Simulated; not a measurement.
# Y3Ga, a composed functional: a self-consistent calculation at fixed positions

Program: an electronic-structure code (development build), plane waves with its own PAW datasets. The cell is a known structure type with other elements put in, at an estimated volume. It was generated, and needn't be a real material.

## Input

Lengths are in Å, energies in eV and positions fractional. Keys for the starting density, mixing and convergence are left out.

```yaml
crystal:
  lattice:
    - [5.205482, 0.0, 0.0]
    - [0.0, 5.205482, 0.0]
    - [0.0, 0.0, 5.205482]
  atoms:
    - { symbol: "Y", position: [0.0, 0.5, 0.5] }
    - { symbol: "Y", position: [0.5, 0.0, 0.5] }
    - { symbol: "Y", position: [0.5, 0.5, 0.0] }
    - { symbol: Ga, position: [0.0, 0.0, 0.0] }
kpoints:
  mp_grid: { grid: [4, 4, 4], shift: [0.5, 0.5, 0.5] }
magnetization:
  spin_polarized: false
scf:
  occupations: { method: fermi_dirac, width: 0.0238 }
  lower_state_search: "off"
hamiltonian:
  pseudopotentials: { kind: paw }
  xc: { exchange: rpbe, correlation: lyp }
basis:
  ecutwfc: 420
```

## Result

- Free energy: -15351.7569 eV per cell, -3837.9392 eV per atom (its zero depends on the PAW datasets)
- Energy extrapolated to zero smearing: -15351.7496 eV per cell
- Valence electrons: 46
- k-points at the start of the run: 4
- Spin: not polarised

Electrons near each atom are the smooth valence density's integral over a sphere (radii in Å: Y 1.40, Ga 1.40). The spheres may overlap, only waves up to 11 Å⁻¹ are summed, and the values aren't ionic charges.

| Atom | Electrons |
|---|---|
| Y 1 | 8.78 |
| Y 2 | 8.78 |
| Y 3 | 8.78 |
| Ga 4 | 11.71 |

Long-wave Fourier components of the smooth valence density, as its integral over the cell times exp(-iG·r), in electrons:

| h k l | d, Å | Re | Im |
|---|---|---|---|
| 0 0 1 | 5.205 | 3.17 | 0.00 |
| 0 1 0 | 5.205 | 3.17 | 0.00 |
| 1 0 0 | 5.205 | 3.17 | 0.00 |
| 0 1 1 | 3.681 | 3.81 | 0.00 |
| 0 1 -1 | 3.681 | 3.81 | 0.00 |
| 1 0 1 | 3.681 | 3.81 | 0.00 |
| 1 0 -1 | 3.681 | 3.81 | 0.00 |
| 1 1 0 | 3.681 | 3.81 | 0.00 |
| 1 -1 0 | 3.681 | 3.81 | 0.00 |
| 1 1 1 | 3.005 | 24.6 | 0.00 |
| 1 1 -1 | 3.005 | 24.6 | 0.00 |
| 1 -1 1 | 3.005 | 24.6 | 0.00 |
| 1 -1 -1 | 3.005 | 24.6 | 0.00 |
| 0 0 2 | 2.603 | 21.4 | 0.00 |

This state isn't known to be the ground state.
